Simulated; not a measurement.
# Nb4Ir4Ge4, a composed functional: a self-consistent calculation at fixed positions

Program: an electronic-structure code (development build), plane waves with its own PAW datasets. The cell is strained, with displaced atoms. It was generated, and needn't be a real material.

## Input

Lengths are in Å, energies in eV and positions fractional. Keys for the starting density, mixing and convergence are left out.

```yaml
crystal:
  lattice:
    - [6.198049, 0.170425, -0.034652]
    - [0.102762, 3.892376, 0.111973]
    - [-0.039786, 0.213213, 7.695258]
  atoms:
    - { symbol: Nb, position: [0.971384, 0.248261, 0.679529] }
    - { symbol: Nb, position: [0.515731, 0.744819, 0.180591] }
    - { symbol: Nb, position: [0.46645, 0.267555, 0.82537] }
    - { symbol: Nb, position: [0.023754, 0.755911, 0.318926] }
    - { symbol: Ir, position: [0.352616, 0.245879, 0.435898] }
    - { symbol: Ir, position: [0.152729, 0.735194, 0.940923] }
    - { symbol: Ir, position: [0.849356, 0.246408, 0.066166] }
    - { symbol: Ir, position: [0.643985, 0.744173, 0.565066] }
    - { symbol: Ge, position: [0.742445, 0.267414, 0.374226] }
    - { symbol: Ge, position: [0.75032, 0.746266, 0.870881] }
    - { symbol: Ge, position: [0.251905, 0.241022, 0.125367] }
    - { symbol: Ge, position: [0.264359, 0.746552, 0.625957] }
kpoints:
  mp_grid: { grid: [3, 5, 3], shift: [0.0, 0.5, 0.5] }
magnetization:
  spin_polarized: false
scf:
  occupations: { method: fermi_dirac }
  lower_state_search: "off"
hamiltonian:
  pseudopotentials: { kind: paw }
  xc: { exchange: { rpw86: 0.22, slater: 0.78 }, correlation: pbesol }
basis:
  ecutwfc: 420
```

## Result

- Free energy: -81411.9346 eV per cell, -6784.3279 eV per atom (its zero depends on the PAW datasets)
- Energy extrapolated to zero smearing: -81411.8310 eV per cell
- Valence electrons: 176
- k-points at the start of the run: 23
- Spin: not polarised

Electrons near each atom are the smooth valence density's integral over a sphere (radii in Å: Nb 1.40, Ir 1.40, Ge 1.40). The spheres may overlap, only waves up to 11 Å⁻¹ are summed, and the values aren't ionic charges.

| Atom | Electrons |
|---|---|
| Nb 1 | 11.28 |
| Nb 2 | 11.40 |
| Nb 3 | 11.41 |
| Nb 4 | 11.30 |
| Ir 5 | 16.28 |
| Ir 6 | 16.24 |
| Ir 7 | 16.21 |
| Ir 8 | 16.28 |
| Ge 9 | 13.72 |
| Ge 10 | 13.67 |
| Ge 11 | 13.83 |
| Ge 12 | 13.75 |

Long-wave Fourier components of the smooth valence density, as the integral over the cell of the density times exp(-iG·r), in electrons:

| h k l | d, Å | Re | Im |
|---|---|---|---|
| 0 0 1 | 7.686 | 0.34 | -0.57 |
| 1 0 0 | 6.191 | -2.77 | -1.15 |
| 1 0 -1 | 4.852 | 14.6 | -0.47 |
| 1 0 1 | 4.791 | 13.7 | -1.54 |
| 0 1 0 | 3.883 | -2.88 | 0.06 |
| 0 0 2 | 3.843 | 11.7 | -0.61 |
| 0 1 1 | 3.548 | -19.3 | -1.68 |
| 0 1 -1 | 3.389 | 19.1 | 1.25 |
| 1 1 0 | 3.373 | 1.67 | -1.88 |
| 1 0 -2 | 3.284 | 11.3 | -0.92 |
| 1 0 2 | 3.246 | -12.6 | -0.93 |
| 1 -1 0 | 3.212 | 0.57 | -0.35 |
| 1 1 1 | 3.138 | 0.84 | 1.49 |
| 2 0 0 | 3.095 | -24.9 | 3.00 |

This state isn't known to be the ground state.
